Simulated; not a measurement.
# Cl4F10Sb2, PBE: a self-consistent calculation at fixed positions

Program: an electronic-structure code (development build), plane waves with its own PAW datasets. The cell is a known structure type with other elements put in, then strained and with its atoms displaced. It was generated, and needn't be a real material.

## Input

Lengths are in Å, energies in eV and positions fractional. Keys for the starting density, mixing and convergence are left out.

```yaml
crystal:
  lattice:
    - [5.992864, -0.02106, 0.005742]
    - [3.019457, -6.55684, -0.013537]
    - [-0.005968, -0.015597, -6.20707]
  atoms:
    - { symbol: Cl, position: [0.74103, 0.513017, 0.743213] }
    - { symbol: Cl, position: [0.250799, 0.520106, 0.265571] }
    - { symbol: F, position: [0.310924, 0.778486, 0.953236] }
    - { symbol: F, position: [0.648365, 0.25074, 0.450004] }
    - { symbol: F, position: [0.106005, 0.245471, 0.016838] }
    - { symbol: F, position: [0.879052, 0.784583, 0.525684] }
    - { symbol: F, position: [0.66586, 0.244472, 0.070283] }
    - { symbol: F, position: [0.324396, 0.800997, 0.552698] }
    - { symbol: F, position: [0.891935, 0.760079, 0.957856] }
    - { symbol: F, position: [0.128908, 0.20704, 0.432895] }
    - { symbol: F, position: [0.195634, 0.567637, 0.754327] }
    - { symbol: F, position: [0.745979, 0.473789, 0.239145] }
    - { symbol: Cl, position: [0.563819, 0.8532, 0.236712] }
    - { symbol: Cl, position: [0.42244, 0.150737, 0.729602] }
    - { symbol: Sb, position: [0.081132, 0.849512, 0.710538] }
    - { symbol: Sb, position: [0.891238, 0.181354, 0.288515] }
kpoints:
  mp_grid: { grid: [4, 3, 3], shift: [0.0, 0.5, 0.5] }
magnetization:
  spin_polarized: false
scf:
  occupations: { method: fermi_dirac }
  lower_state_search: "off"
hamiltonian:
  pseudopotentials: { kind: paw }
  xc: pbe
basis:
  ecutwfc: 420
```

## Result

- Free energy: -25350.9913 eV per cell, -1584.4370 eV per atom (its zero depends on the PAW datasets)
- Energy extrapolated to zero smearing: -25350.5822 eV per cell
- Valence electrons: 128
- k-points at the start of the run: 19
- Spin: not polarised

Electrons near each atom are the smooth valence density's integral over a sphere (radii in Å: Cl 1.28, F 0.96, Sb 1.40). The spheres may overlap, only waves up to 11 Å⁻¹ are summed, and the values aren't ionic charges.

| Atom | Electrons |
|---|---|
| Cl 1 | 5.84 |
| Cl 2 | 5.84 |
| F 3 | 6.67 |
| F 4 | 6.90 |
| F 5 | 6.53 |
| F 6 | 6.72 |
| F 7 | 6.74 |
| F 8 | 6.89 |
| F 9 | 6.56 |
| F 10 | 6.79 |
| F 11 | 6.74 |
| F 12 | 6.71 |
| Cl 13 | 5.83 |
| Cl 14 | 5.87 |
| Sb 15 | 14.57 |
| Sb 16 | 14.92 |

Long-wave Fourier components of the smooth valence density, as its integral over the cell times exp(-iG·r), in electrons:

| h k l | d, Å | Re | Im |
|---|---|---|---|
| 0 1 0 | 6.546 | 2.44 | 1.22 |
| 0 0 1 | 6.207 | -6.19 | -1.36 |
| 1 1 0 | 5.464 | 20.6 | -1.13 |
| 1 0 0 | 5.435 | 18.2 | 0.46 |
| 0 1 1 | 4.516 | -33.6 | 3.43 |
| 0 1 -1 | 4.493 | 22.4 | -1.87 |
| 1 1 1 | 4.102 | -20.6 | -2.92 |
| 1 1 -1 | 4.101 | 11.5 | 1.09 |
| 1 0 -1 | 4.097 | -23.1 | -3.48 |
| 1 0 1 | 4.081 | 19.5 | 4.03 |
| 1 2 0 | 3.540 | -10.3 | -2.30 |
| 1 -1 0 | 3.516 | -11.5 | -6.47 |
| 0 2 0 | 3.273 | -36.8 | 2.72 |
| 0 0 2 | 3.103 | -4.84 | 0.94 |

This state isn't known to be the ground state.
